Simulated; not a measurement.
# Bi2Ag2Eu2Mg2Ga4, r2SCAN: a self-consistent calculation at fixed positions

Program: an electronic-structure code (development build), plane waves with its own PAW datasets. The cell is a stack of two films. It was generated, and needn't be a real material.

## Input

Lengths are in Å, energies in eV and positions fractional. Keys for the starting density, mixing and convergence are left out.

```yaml
crystal:
  lattice:
    - [4.459934, 0.008781, -0.002414]
    - [-2.237569, -3.893823, -0.005171]
    - [-0.008468, 0.025836, 15.658248]
  atoms:
    - { symbol: Bi, position: [0.130706, 0.785165, 0.349559] }
    - { symbol: Bi, position: [0.81398, 0.071955, 0.069773] }
    - { symbol: Ag, position: [0.120509, 0.735815, 0.058254] }
    - { symbol: Ag, position: [0.805877, 0.113196, 0.369967] }
    - { symbol: Eu, position: [0.418898, 0.391738, 0.222415] }
    - { symbol: Eu, position: [0.476581, 0.406752, 0.494211] }
    - { symbol: Mg, position: [0.046538, 0.023639, 0.809515] }
    - { symbol: Mg, position: [0.046531, 0.029241, 0.626404] }
    - { symbol: Ga, position: [0.702316, 0.334378, 0.902785] }
    - { symbol: Ga, position: [0.385546, 0.700601, 0.698183] }
    - { symbol: Ga, position: [0.705707, 0.380571, 0.736669] }
    - { symbol: Ga, position: [0.436484, 0.727004, 0.925859] }
kpoints:
  mp_grid: { grid: [5, 5, 2], shift: [0.0, 0.0, 0.5] }
magnetization:
  spin_polarized: false
scf:
  occupations: { method: gaussian, width: 0.0826 }
  lower_state_search: standard
hamiltonian:
  pseudopotentials: { kind: paw }
  xc: r2scan
basis:
  ecutwfc: 500
```

## Result

- Free energy: -76589.4094 eV per cell, -6382.4508 eV per atom (its zero depends on the PAW datasets)
- Valence electrons: 174
- Spin: not polarised

Electrons near each atom are the smooth valence density's integral over a sphere (radii in Å: Bi 1.40, Ag 1.40, Eu 1.40, Mg 1.40, Ga 1.40). The spheres may overlap, only waves up to 11 Å⁻¹ are summed, and the values aren't ionic charges.

| Atom | Electrons |
|---|---|
| Bi 1 | 13.22 |
| Bi 2 | 13.15 |
| Ag 3 | 18.42 |
| Ag 4 | 18.40 |
| Eu 5 | 14.70 |
| Eu 6 | 14.72 |
| Mg 7 | 8.94 |
| Mg 8 | 9.01 |
| Ga 9 | 12.16 |
| Ga 10 | 12.07 |
| Ga 11 | 12.15 |
| Ga 12 | 12.17 |

Long-wave Fourier components of the smooth valence density, as its integral over the cell times exp(-iG·r), in electrons:

| h k l | d, Å | Re | Im |
|---|---|---|---|
| 0 0 1 | 15.658 | 9.09 | -1.13 |
| 0 0 2 | 7.829 | 0.11 | 13.0 |
| 0 0 3 | 5.219 | 23.9 | -22.9 |
| 0 0 4 | 3.914 | -8.10 | -0.97 |
| 0 1 0 | 3.889 | 0.57 | -1.82 |
| 1 -1 0 | 3.876 | -3.09 | -0.47 |
| 1 0 0 | 3.863 | -3.12 | 2.63 |
| 0 1 -1 | 3.778 | 2.19 | 20.8 |
| 0 1 1 | 3.772 | -3.37 | 10.1 |
| 1 -1 1 | 3.763 | -17.5 | 0.41 |
| 1 -1 -1 | 3.761 | -24.7 | 0.30 |
| 1 0 -1 | 3.752 | 9.49 | 8.89 |
| 1 0 1 | 3.748 | 0.12 | -7.07 |
| 0 1 -2 | 3.488 | -5.62 | 4.85 |

This state isn't known to be the ground state.
